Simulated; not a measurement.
# NaBiCs2Cl6, B3LYP: a self-consistent calculation at fixed positions

Program: an electronic-structure code (development build), plane waves with its own PAW datasets. The cell matches entry 4002957 of the Crystallography Open Database, at 1.017 times its volume per atom.

## Input

Lengths are in Å, energies in eV and positions fractional. Keys for the starting density, mixing and convergence are left out.

```yaml
crystal:
  lattice:
    - [0.0, 5.451309, 5.451309]
    - [5.451309, 0.0, 5.451309]
    - [5.451309, 5.451309, 0.0]
  atoms:
    - { symbol: Na, position: [0.0, 0.0, 0.0] }
    - { symbol: Bi, position: [0.5, 0.5, 0.5] }
    - { symbol: Cs, position: [0.25, 0.25, 0.25] }
    - { symbol: Cs, position: [0.75, 0.75, 0.75] }
    - { symbol: Cl, position: [0.7477, 0.2523, 0.2523] }
    - { symbol: Cl, position: [0.2523, 0.7477, 0.2523] }
    - { symbol: Cl, position: [0.2523, 0.7477, 0.7477] }
    - { symbol: Cl, position: [0.7477, 0.2523, 0.7477] }
    - { symbol: Cl, position: [0.2523, 0.2523, 0.7477] }
    - { symbol: Cl, position: [0.7477, 0.7477, 0.2523] }
kpoints:
  mp_grid: { grid: [2, 2, 2], shift: [0, 0, 0] }
magnetization:
  spin_polarized: false
scf:
  occupations: { method: fermi_dirac, width: 0.0136 }
hamiltonian:
  pseudopotentials: { kind: paw }
  xc: b3lyp
basis:
  ecutwfc: 420
```

## Result

The hybrid ran on the mesh above. Its free energy and density were then corrected to a 3×3×3 mesh, by adding the change that a BLYP run showed between the two meshes.

- Free energy: -31801.6081 eV per cell, -3180.1608 eV per atom (its zero depends on the PAW datasets)
- Valence electrons: 84
- k-points at the start of the run: 3
- Spin: not polarised

Electrons near each atom are the smooth valence density's integral over a sphere (radii in Å: Na 1.40, Bi 1.40, Cs 1.40, Cl 1.28). The spheres may overlap, only waves up to 11 Å⁻¹ are summed, and the values aren't ionic charges.

| Atom | Electrons |
|---|---|
| Na 1 | 8.28 |
| Bi 2 | 12.53 |
| Cs 3 | 6.66 |
| Cs 4 | 6.66 |
| Cl 5 | 6.23 |
| Cl 6 | 6.23 |
| Cl 7 | 6.23 |
| Cl 8 | 6.23 |
| Cl 9 | 6.23 |
| Cl 10 | 6.23 |

Long-wave Fourier components of the smooth valence density, as its integral over the cell times exp(-iG·r), in electrons:

| h k l | d, Å | Re | Im |
|---|---|---|---|
| 0 0 1 | 6.295 | -4.78 | 0.00 |
| 0 1 0 | 6.295 | -4.78 | 0.00 |
| 1 0 0 | 6.295 | -4.78 | 0.00 |
| 1 1 1 | 6.295 | -4.78 | 0.00 |
| 0 1 1 | 5.451 | 18.9 | 0.00 |
| 1 0 1 | 5.451 | 18.9 | 0.00 |
| 1 1 0 | 5.451 | 18.9 | 0.00 |
| 0 1 -1 | 3.855 | 16.3 | 0.00 |
| 1 0 -1 | 3.855 | 16.3 | 0.00 |
| 1 1 2 | 3.855 | 16.3 | 0.00 |
| 1 -1 0 | 3.855 | 16.3 | 0.00 |
| 1 2 1 | 3.855 | 16.3 | 0.00 |
| 2 1 1 | 3.855 | 16.3 | 0.00 |
| 0 1 2 | 3.287 | -1.52 | 0.00 |

This state isn't known to be the ground state.
